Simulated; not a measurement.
# Rb2NaClF12HfLi2, PBE: a self-consistent calculation at fixed positions

Program: an electronic-structure code (development build), plane waves with its own PAW datasets. The cell is a stack of two films. It was generated, and needn't be a real material.

## Input

Lengths are in Å, energies in eV and positions fractional. Keys for the starting density, mixing and convergence are left out.

```yaml
crystal:
  lattice:
    - [5.588404, 0.056648, -0.036131]
    - [0.054961, 5.664414, 0.005745]
    - [-0.057959, 0.009498, 8.963882]
  atoms:
    - { symbol: Rb, position: [0.645574, 0.231936, 0.433551] }
    - { symbol: Rb, position: [0.175335, 0.750727, 0.462325] }
    - { symbol: Na, position: [0.643566, 0.719875, 0.140534] }
    - { symbol: Cl, position: [0.145628, 0.219344, 0.144987] }
    - { symbol: F, position: [0.164678, 0.241666, 0.404338] }
    - { symbol: F, position: [0.356327, 0.034377, 0.121356] }
    - { symbol: F, position: [0.665657, 0.728672, 0.479959] }
    - { symbol: F, position: [0.941967, 0.486157, 0.153196] }
    - { symbol: F, position: [0.373313, 0.46568, 0.128911] }
    - { symbol: F, position: [0.905969, 0.984638, 0.155161] }
    - { symbol: Hf, position: [0.508716, 0.106377, 0.935714] }
    - { symbol: Li, position: [0.468668, 0.618456, 0.687657] }
    - { symbol: Li, position: [0.968343, 0.6244, 0.82355] }
    - { symbol: F, position: [0.80891, 0.353841, 0.934815] }
    - { symbol: F, position: [0.348351, 0.33845, 0.811475] }
    - { symbol: F, position: [0.790093, 0.364573, 0.669517] }
    - { symbol: F, position: [0.657463, 0.83987, 0.804989] }
    - { symbol: F, position: [0.138735, 0.835736, 0.691718] }
    - { symbol: F, position: [0.161673, 0.86174, 0.919116] }
kpoints:
  mp_grid: { grid: [3, 3, 2], shift: [0.5, 0.5, 0.5] }
magnetization:
  spin_polarized: false
scf:
  occupations: { method: fermi_dirac }
  lower_state_search: "off"
hamiltonian:
  pseudopotentials: { kind: paw }
  xc: pbe
basis:
  ecutwfc: 420
```

## Result

- Free energy: -34935.6425 eV per cell, -1838.7180 eV per atom (its zero depends on the PAW datasets)
- Energy extrapolated to zero smearing: -34935.5428 eV per cell
- Valence electrons: 150
- k-points at the start of the run: 9
- Spin: not polarised

Electrons near each atom are the smooth valence density's integral over a sphere (radii in Å: Rb 1.40, Na 1.40, Cl 1.28, F 0.96, Hf 1.40, Li 1.40). The spheres may overlap, only waves up to 11 Å⁻¹ are summed, and the values aren't ionic charges.

| Atom | Electrons |
|---|---|
| Rb 1 | 7.52 |
| Rb 2 | 7.62 |
| Na 3 | 8.51 |
| Cl 4 | 6.97 |
| F 5 | 6.65 |
| F 6 | 6.97 |
| F 7 | 6.66 |
| F 8 | 6.67 |
| F 9 | 6.66 |
| F 10 | 6.65 |
| Hf 11 | 24.10 |
| Li 12 | 2.91 |
| Li 13 | 3.18 |
| F 14 | 6.67 |
| F 15 | 6.73 |
| F 16 | 6.66 |
| F 17 | 6.69 |
| F 18 | 6.71 |
| F 19 | 6.66 |

Long-wave Fourier components of the smooth valence density, as its integral over the cell times exp(-iG·r), in electrons:

| h k l | d, Å | Re | Im |
|---|---|---|---|
| 0 0 1 | 8.963 | 32.5 | 3.56 |
| 0 1 0 | 5.664 | 13.0 | -10.4 |
| 1 0 0 | 5.587 | -17.1 | 0.80 |
| 0 1 1 | 4.793 | 12.9 | -9.93 |
| 0 1 -1 | 4.783 | 18.5 | -17.7 |
| 1 0 -1 | 4.769 | -13.4 | 8.41 |
| 1 0 1 | 4.714 | -20.1 | -11.3 |
| 0 0 2 | 4.482 | 12.7 | 2.89 |
| 1 1 0 | 4.018 | -15.2 | 1.23 |
| 1 -1 0 | 3.939 | -8.99 | -18.2 |
| 1 1 -1 | 3.677 | -9.63 | 0.89 |
| 1 1 1 | 3.656 | -27.0 | 15.7 |
| 1 -1 -1 | 3.620 | -24.4 | 7.39 |
| 1 -1 1 | 3.592 | 4.76 | -28.6 |

This state isn't known to be the ground state.
